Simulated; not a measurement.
# NiF, r2SCAN: a self-consistent calculation at fixed positions

Program: an electronic-structure code (development build), plane waves with its own PAW datasets. The cell is a known structure type with other elements put in, at an estimated volume. It was generated, and needn't be a real material.

## Input

Lengths are in Å, energies in eV and positions fractional. Keys for the starting density, mixing and convergence are left out.

```yaml
crystal:
  lattice:
    - [2.770364, 0.0, 0.0]
    - [0.0, 2.770364, 0.0]
    - [0.0, 0.0, 2.770364]
  atoms:
    - { symbol: Ni, position: [0.0, 0.0, 0.0] }
    - { symbol: F, position: [0.5, 0.5, 0.5] }
kpoints:
  mp_grid: { grid: [6, 6, 6], shift: [0.5, 0.5, 0.5] }
magnetization:
  spin_polarized: false
scf:
  occupations: { method: fermi_dirac, width: 0.0348 }
  lower_state_search: "off"
hamiltonian:
  pseudopotentials: { kind: paw }
  xc: r2scan
basis:
  ecutwfc: 500
```

## Result

- Free energy: -6652.7761 eV per cell, -3326.3880 eV per atom (its zero depends on the PAW datasets)
- Energy extrapolated to zero smearing: -6652.7609 eV per cell
- Valence electrons: 25
- k-points at the start of the run: 10
- Spin: not polarised

Electrons near each atom are the smooth valence density's integral over a sphere (radii in Å: Ni 1.38, F 0.96). The spheres may overlap, only waves up to 11 Å⁻¹ are summed, and the values aren't ionic charges.

| Atom | Electrons |
|---|---|
| Ni 1 | 17.02 |
| F 2 | 6.65 |

Long-wave Fourier components of the smooth valence density, as its integral over the cell times exp(-iG·r), in electrons:

| h k l | d, Å | Re | Im |
|---|---|---|---|
| 0 0 1 | 2.770 | 7.87 | 0.00 |
| 0 1 0 | 2.770 | 7.87 | 0.00 |
| 1 0 0 | 2.770 | 7.87 | 0.00 |
| 0 1 1 | 1.959 | 14.3 | 0.00 |
| 0 1 -1 | 1.959 | 14.3 | 0.00 |
| 1 0 1 | 1.959 | 14.3 | 0.00 |
| 1 0 -1 | 1.959 | 14.3 | 0.00 |
| 1 1 0 | 1.959 | 14.3 | 0.00 |
| 1 -1 0 | 1.959 | 14.3 | 0.00 |
| 1 1 1 | 1.599 | 5.69 | 0.00 |
| 1 1 -1 | 1.599 | 5.69 | 0.00 |
| 1 -1 1 | 1.599 | 5.69 | 0.00 |
| 1 -1 -1 | 1.599 | 5.69 | 0.00 |
| 0 0 2 | 1.385 | 9.42 | 0.00 |

This state isn't known to be the ground state.
